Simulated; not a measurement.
# La2Br2, a composed functional: a self-consistent calculation at fixed positions

Program: an electronic-structure code (development build), plane waves with its own PAW datasets. The cell is a known structure type with other elements put in, at an estimated volume. It was generated, and needn't be a real material.

## Input

Lengths are in Å, energies in eV and positions fractional. Keys for the starting density, mixing and convergence are left out.

```yaml
crystal:
  lattice:
    - [4.213345, 0.0, 0.0]
    - [-2.106672, 3.648868, 0.0]
    - [-2.106672, 1.216289, 9.446977]
  atoms:
    - { symbol: La, position: [0.22101, 0.77899, 0.66303] }
    - { symbol: La, position: [0.77899, 0.22101, 0.33697] }
    - { symbol: Br, position: [0.3843, 0.6157, 0.1529] }
    - { symbol: Br, position: [0.6157, 0.3843, 0.8471] }
kpoints:
  mp_grid: { grid: [5, 5, 2], shift: [0.5, 0.5, 0.5] }
magnetization:
  spin_polarized: false
scf:
  occupations: { method: fermi_dirac }
  lower_state_search: "off"
hamiltonian:
  pseudopotentials: { kind: paw }
  xc: { exchange: r2scan, correlation: pbesol }
basis:
  ecutwfc: 500
```

## Result

- Free energy: -18153.5753 eV per cell, -4538.3938 eV per atom (its zero depends on the PAW datasets)
- Energy extrapolated to zero smearing: -18153.4858 eV per cell
- Valence electrons: 36
- k-points at the start of the run: 15
- Spin: not polarised

Electrons near each atom are the smooth valence density's integral over a sphere (radii in Å: La 1.40, Br 1.40). The spheres may overlap, only waves up to 11 Å⁻¹ are summed, and the values aren't ionic charges.

| Atom | Electrons |
|---|---|
| La 1 | 8.14 |
| La 2 | 8.14 |
| Br 3 | 6.20 |
| Br 4 | 6.20 |

Long-wave Fourier components of the smooth valence density, as its integral over the cell times exp(-iG·r), in electrons:

| h k l | d, Å | Re | Im |
|---|---|---|---|
| 0 0 1 | 9.447 | -2.80 | 0.00 |
| 0 0 2 | 4.723 | -9.45 | 0.00 |
| 0 1 0 | 3.619 | -3.91 | 0.00 |
| 1 0 0 | 3.619 | -3.91 | 0.00 |
| 1 -1 -1 | 3.619 | -3.91 | 0.00 |
| 1 0 -1 | 3.534 | -8.43 | 0.00 |
| 1 -1 0 | 3.534 | -8.43 | 0.00 |
| 0 1 1 | 3.534 | -8.43 | 0.00 |
| 1 -1 -2 | 3.244 | 0.25 | 0.00 |
| 0 1 -1 | 3.244 | 0.25 | 0.00 |
| 1 0 1 | 3.244 | 0.25 | 0.00 |
| 0 0 3 | 3.149 | 2.43 | 0.00 |
| 0 1 2 | 3.068 | 11.7 | 0.00 |
| 1 0 -2 | 3.068 | 11.7 | 0.00 |

This state isn't known to be the ground state.
